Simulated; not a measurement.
# Sb2Cd2Br2S4, PBEsol: a self-consistent calculation at fixed positions

Program: an electronic-structure code (development build), plane waves with its own PAW datasets. The cell is a known structure type with other elements put in, at an estimated volume, with no exact symmetry. It was generated, and needn't be a real material.

## Input

Lengths are in Å, energies in eV and positions fractional. Keys for the starting density, mixing and convergence are left out.

```yaml
crystal:
  lattice:
    - [0.00226257, 3.94877348, 0.01638713]
    - [6.48348126, -1.97066289, -0.01211062]
    - [0.19344938, -0.04015905, -9.67634508]
  atoms:
    - { symbol: Sb, position: [0.282302, 0.582964, 0.306226] }
    - { symbol: Sb, position: [0.69723, 0.426072, 0.68813] }
    - { symbol: Cd, position: [0.979789, 0.998674, 0.999634] }
    - { symbol: Cd, position: [0.010923, 0.000387, 0.501932] }
    - { symbol: Br, position: [0.368866, 0.725275, 0.922512] }
    - { symbol: Br, position: [0.619314, 0.274966, 0.072408] }
    - { symbol: S, position: [0.361939, 0.705369, 0.551619] }
    - { symbol: S, position: [0.657364, 0.293221, 0.446598] }
    - { symbol: S, position: [0.90724, 0.825165, 0.256615] }
    - { symbol: S, position: [0.080817, 0.178859, 0.738817] }
kpoints:
  mp_grid: { grid: [5, 3, 2], shift: [0.5, 0.0, 0.5] }
magnetization:
  spin_polarized: false
scf:
  occupations: { method: cold, width: 0.0874 }
  lower_state_search: "off"
hamiltonian:
  pseudopotentials: { kind: paw }
  xc: pbesol
basis:
  ecutwfc: 420
```

## Result

- Free energy: -38202.0343 eV per cell, -3820.2034 eV per atom (its zero depends on the PAW datasets)
- Energy extrapolated to zero smearing: -38202.0343 eV per cell
- Valence electrons: 108
- k-points at the start of the run: 15
- Spin: not polarised

Electrons near each atom are the smooth valence density's integral over a sphere (radii in Å: Sb 1.40, Cd 1.40, Br 1.40, S 1.32). The spheres may overlap, only waves up to 11 Å⁻¹ are summed, and the values aren't ionic charges.

| Atom | Electrons |
|---|---|
| Sb 1 | 12.94 |
| Sb 2 | 12.94 |
| Cd 3 | 18.61 |
| Cd 4 | 18.64 |
| Br 5 | 6.05 |
| Br 6 | 6.04 |
| S 7 | 5.26 |
| S 8 | 5.25 |
| S 9 | 5.32 |
| S 10 | 5.31 |

Long-wave Fourier components of the smooth valence density, as the integral over the cell of the density times exp(-iG·r), in electrons:

| h k l | d, Å | Re | Im |
|---|---|---|---|
| 0 0 1 | 9.676 | -9.76 | 0.21 |
| 0 1 0 | 6.483 | 13.2 | 0.66 |
| 0 1 1 | 5.438 | 19.8 | 0.16 |
| 0 1 -1 | 5.335 | -2.84 | 0.24 |
| 0 0 2 | 4.838 | 20.5 | -0.92 |
| 0 1 2 | 3.916 | 29.3 | -0.42 |
| 0 1 -2 | 3.840 | 48.4 | -0.94 |
| 1 0 0 | 3.779 | 21.1 | 0.81 |
| 1 -1 0 | 3.776 | 22.8 | 0.76 |
| 1 -1 -1 | 3.534 | -8.91 | 1.00 |
| 1 0 -1 | 3.522 | 10.8 | 3.20 |
| 1 0 1 | 3.518 | -9.67 | 1.54 |
| 1 -1 1 | 3.501 | 11.0 | 4.32 |
| 0 2 0 | 3.242 | 23.6 | -0.36 |

This state isn't known to be the ground state.
